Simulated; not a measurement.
# Fe3O8ClPb4F, PBE: a self-consistent calculation at fixed positions

Program: an electronic-structure code (development build), plane waves with its own PAW datasets. The cell is a crystal's, with a point defect. It was generated, and needn't be a real material.

## Input

Lengths are in Å, energies in eV and positions fractional. Keys for the starting density, mixing and convergence are left out.

```yaml
crystal:
  lattice:
    - [3.830455, 0.043386, 0.008603]
    - [0.043386, 3.930977, 0.03427]
    - [0.03364, 0.133997, 15.514256]
  atoms:
    - { symbol: Fe, position: [0.03406, 0.963687, 0.495505] }
    - { symbol: O, position: [0.992798, 0.531523, 0.518464] }
    - { symbol: O, position: [0.535395, 0.993947, 0.508302] }
    - { symbol: Cl, position: [0.003592, 0.986059, 0.998003] }
    - { symbol: Pb, position: [0.496856, 0.503147, 0.124263] }
    - { symbol: Pb, position: [0.49873, 0.463517, 0.888312] }
    - { symbol: Pb, position: [0.505407, 0.514975, 0.370258] }
    - { symbol: Pb, position: [0.506354, 0.447514, 0.606971] }
    - { symbol: Fe, position: [0.98358, 0.987834, 0.246409] }
    - { symbol: Fe, position: [0.019748, 0.949678, 0.750923] }
    - { symbol: O, position: [0.029216, 0.975358, 0.360109] }
    - { symbol: O, position: [0.0408, 0.975761, 0.626669] }
    - { symbol: O, position: [0.948463, 0.544785, 0.214266] }
    - { symbol: O, position: [0.494559, 0.034737, 0.221682] }
    - { symbol: O, position: [0.949521, 0.513936, 0.779134] }
    - { symbol: O, position: [0.55608, 0.954177, 0.799137] }
    - { symbol: F, position: [0.046119, 0.541899, 0.955775] }
kpoints:
  mp_grid: { grid: [5, 5, 2], shift: [0.0, 0.0, 0.0] }
magnetization:
  spin_polarized: false
scf:
  occupations: { method: fermi_dirac }
  lower_state_search: "off"
hamiltonian:
  pseudopotentials: { kind: paw }
  xc: pbe
basis:
  ecutwfc: 420
```

## Result

- Free energy: -67483.5035 eV per cell, -3969.6179 eV per atom (its zero depends on the PAW datasets)
- Energy extrapolated to zero smearing: -67483.1902 eV per cell
- Valence electrons: 166
- k-points at the start of the run: 26
- Spin: not polarised

Electrons near each atom are the smooth valence density's integral over a sphere (radii in Å: Fe 1.40, O 0.95, Cl 1.28, Pb 1.40, F 0.96). The spheres may overlap, only waves up to 11 Å⁻¹ are summed, and the values aren't ionic charges.

| Atom | Electrons |
|---|---|
| Fe 1 | 16.64 |
| O 2 | 5.70 |
| O 3 | 5.66 |
| Cl 4 | 6.32 |
| Pb 5 | 11.93 |
| Pb 6 | 12.05 |
| Pb 7 | 11.75 |
| Pb 8 | 11.90 |
| Fe 9 | 16.68 |
| Fe 10 | 16.16 |
| O 11 | 5.64 |
| O 12 | 5.57 |
| O 13 | 5.66 |
| O 14 | 5.64 |
| O 15 | 5.60 |
| O 16 | 5.58 |
| F 17 | 6.82 |

Long-wave Fourier components of the smooth valence density, as its integral over the cell times exp(-iG·r), in electrons:

| h k l | d, Å | Re | Im |
|---|---|---|---|
| 0 0 1 | 15.512 | -16.2 | -0.10 |
| 0 0 2 | 7.756 | -9.28 | 2.98 |
| 0 0 3 | 5.171 | -20.5 | 13.1 |
| 0 1 0 | 3.930 | 9.77 | 10.6 |
| 0 0 4 | 3.878 | 22.2 | -0.26 |
| 1 0 0 | 3.830 | 20.9 | -0.43 |
| 0 1 1 | 3.825 | -20.7 | -4.02 |
| 0 1 -1 | 3.794 | -18.8 | -0.59 |
| 1 0 1 | 3.722 | -7.65 | 4.65 |
| 1 0 -1 | 3.715 | -10.5 | -1.54 |
| 0 1 2 | 3.530 | -18.3 | -3.11 |
| 0 1 -2 | 3.481 | -12.7 | -1.21 |
| 1 0 2 | 3.440 | -7.61 | -4.99 |
| 1 0 -2 | 3.428 | -7.34 | -7.60 |

This state isn't known to be the ground state.
